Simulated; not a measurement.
# IMo2Sb2, PBE: a self-consistent calculation at fixed positions

Program: an electronic-structure code (development build), plane waves with its own PAW datasets. The cell is a known structure type with other elements put in, at an estimated volume. It was generated, and needn't be a real material.

## Input

Lengths are in Å, energies in eV and positions fractional. Keys for the starting density, mixing and convergence are left out.

```yaml
crystal:
  lattice:
    - [0.0, 4.212221, 0.0]
    - [4.212221, 0.0, 0.0]
    - [2.10611, 2.10611, -7.67148]
  atoms:
    - { symbol: I, position: [0.0, 0.0, 0.0] }
    - { symbol: Mo, position: [0.75, 0.25, 0.5] }
    - { symbol: Mo, position: [0.25, 0.75, 0.5] }
    - { symbol: Sb, position: [0.37, 0.37, 0.26] }
    - { symbol: Sb, position: [0.63, 0.63, 0.74] }
kpoints:
  mp_grid: { grid: [5, 5, 3], shift: [0.0, 0.0, 0.5] }
magnetization:
  spin_polarized: false
scf:
  occupations: { method: fermi_dirac, width: 0.0264 }
  lower_state_search: "off"
hamiltonian:
  pseudopotentials: { kind: paw }
  xc: pbe
basis:
  ecutwfc: 420
```

## Result

- Free energy: -30391.0460 eV per cell, -6078.2092 eV per atom (its zero depends on the PAW datasets)
- Energy extrapolated to zero smearing: -30391.0404 eV per cell
- Valence electrons: 75
- k-points at the start of the run: 24
- Spin: not polarised

Electrons near each atom are the smooth valence density's integral over a sphere (radii in Å: I 1.40, Mo 1.40, Sb 1.40). The spheres may overlap, only waves up to 11 Å⁻¹ are summed, and the values aren't ionic charges.

| Atom | Electrons |
|---|---|
| I 1 | 15.01 |
| Mo 2 | 12.47 |
| Mo 3 | 12.47 |
| Sb 4 | 13.15 |
| Sb 5 | 13.15 |

Long-wave Fourier components of the smooth valence density, as its integral over the cell times exp(-iG·r), in electrons:

| h k l | d, Å | Re | Im |
|---|---|---|---|
| 0 0 1 | 7.671 | -11.4 | 0.00 |
| 0 1 0 | 4.062 | -2.35 | 0.00 |
| 0 1 1 | 4.062 | -2.35 | 0.00 |
| 1 0 0 | 4.062 | -2.35 | 0.00 |
| 1 0 1 | 4.062 | -2.35 | 0.00 |
| 0 0 2 | 3.836 | 10.2 | 0.00 |
| 0 1 2 | 3.251 | 25.4 | 0.00 |
| 0 1 -1 | 3.251 | 25.4 | 0.00 |
| 1 0 2 | 3.251 | 25.4 | 0.00 |
| 1 0 -1 | 3.251 | 25.4 | 0.00 |
| 1 1 1 | 2.978 | 12.5 | 0.00 |
| 1 -1 0 | 2.978 | 12.5 | 0.00 |
| 1 1 0 | 2.777 | 22.4 | 0.00 |
| 1 1 2 | 2.777 | 22.4 | 0.00 |

This state isn't known to be the ground state.
